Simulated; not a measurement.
# Bi2K2F11, r2SCAN: a self-consistent calculation at fixed positions

Program: an electronic-structure code (development build), plane waves with its own PAW datasets. The cell is a crystal's, with a point defect. It was generated, and needn't be a real material.

## Input

Lengths are in Å, energies in eV and positions fractional. Keys for the starting density, mixing and convergence are left out.

```yaml
crystal:
  lattice:
    - [5.140303, 0.144501, 0.049478]
    - [0.144501, 5.081416, 0.10839]
    - [0.094939, 0.207982, 9.893178]
  atoms:
    - { symbol: Bi, position: [0.987797, 0.000759, 0.245806] }
    - { symbol: Bi, position: [0.001426, 0.993299, 0.742076] }
    - { symbol: K, position: [0.528814, 0.493742, 0.991915] }
    - { symbol: K, position: [0.49034, 0.488882, 0.500783] }
    - { symbol: F, position: [0.287414, 0.689696, 0.247809] }
    - { symbol: F, position: [0.702322, 0.716927, 0.757637] }
    - { symbol: F, position: [0.283248, 0.28735, 0.750956] }
    - { symbol: F, position: [0.282038, 0.138105, 0.110465] }
    - { symbol: F, position: [0.141301, 0.706134, 0.886474] }
    - { symbol: F, position: [0.717558, 0.86903, 0.11222] }
    - { symbol: F, position: [0.876909, 0.275015, 0.889593] }
    - { symbol: F, position: [0.709446, 0.136094, 0.599055] }
    - { symbol: F, position: [0.860354, 0.728209, 0.384677] }
    - { symbol: F, position: [0.286136, 0.862293, 0.60765] }
    - { symbol: F, position: [0.141219, 0.281091, 0.381787] }
kpoints:
  mp_grid: { grid: [4, 4, 2], shift: [0.5, 0.5, 0.0] }
magnetization:
  spin_polarized: false
scf:
  occupations: { method: fermi_dirac }
  lower_state_search: "off"
hamiltonian:
  pseudopotentials: { kind: paw }
  xc: r2scan
basis:
  ecutwfc: 500
```

## Result

- Free energy: -36815.1587 eV per cell, -2454.3439 eV per atom (its zero depends on the PAW datasets)
- Energy extrapolated to zero smearing: -36815.0902 eV per cell
- Valence electrons: 125
- k-points at the start of the run: 16
- Spin: not polarised

Electrons near each atom are the smooth valence density's integral over a sphere (radii in Å: Bi 1.40, K 1.40, F 0.96). The spheres may overlap, only waves up to 11 Å⁻¹ are summed, and the values aren't ionic charges.

| Atom | Electrons |
|---|---|
| Bi 1 | 12.74 |
| Bi 2 | 12.68 |
| K 3 | 7.90 |
| K 4 | 7.92 |
| F 5 | 6.68 |
| F 6 | 6.65 |
| F 7 | 6.65 |
| F 8 | 6.67 |
| F 9 | 6.67 |
| F 10 | 6.68 |
| F 11 | 6.67 |
| F 12 | 6.67 |
| F 13 | 6.71 |
| F 14 | 6.68 |
| F 15 | 6.65 |

Long-wave Fourier components of the smooth valence density, as its integral over the cell times exp(-iG·r), in electrons:

| h k l | d, Å | Re | Im |
|---|---|---|---|
| 0 0 1 | 9.885 | 0.01 | 6.43 |
| 1 0 0 | 5.133 | 15.0 | -5.63 |
| 0 1 0 | 5.072 | 15.2 | 5.53 |
| 0 0 2 | 4.943 | -18.4 | -0.04 |
| 0 1 1 | 4.591 | 4.19 | -1.55 |
| 1 0 1 | 4.589 | -3.99 | -1.00 |
| 1 0 -1 | 4.524 | 5.40 | 3.41 |
| 0 1 -1 | 4.439 | -6.10 | 1.80 |
| 1 1 0 | 3.713 | 18.5 | 2.13 |
| 0 1 2 | 3.616 | -22.3 | -29.0 |
| 1 0 2 | 3.592 | -24.6 | 25.4 |
| 1 0 -2 | 3.530 | -23.5 | -11.7 |
| 1 1 1 | 3.526 | 1.04 | 3.83 |
| 1 -1 0 | 3.511 | 30.3 | 4.66 |

This state isn't known to be the ground state.
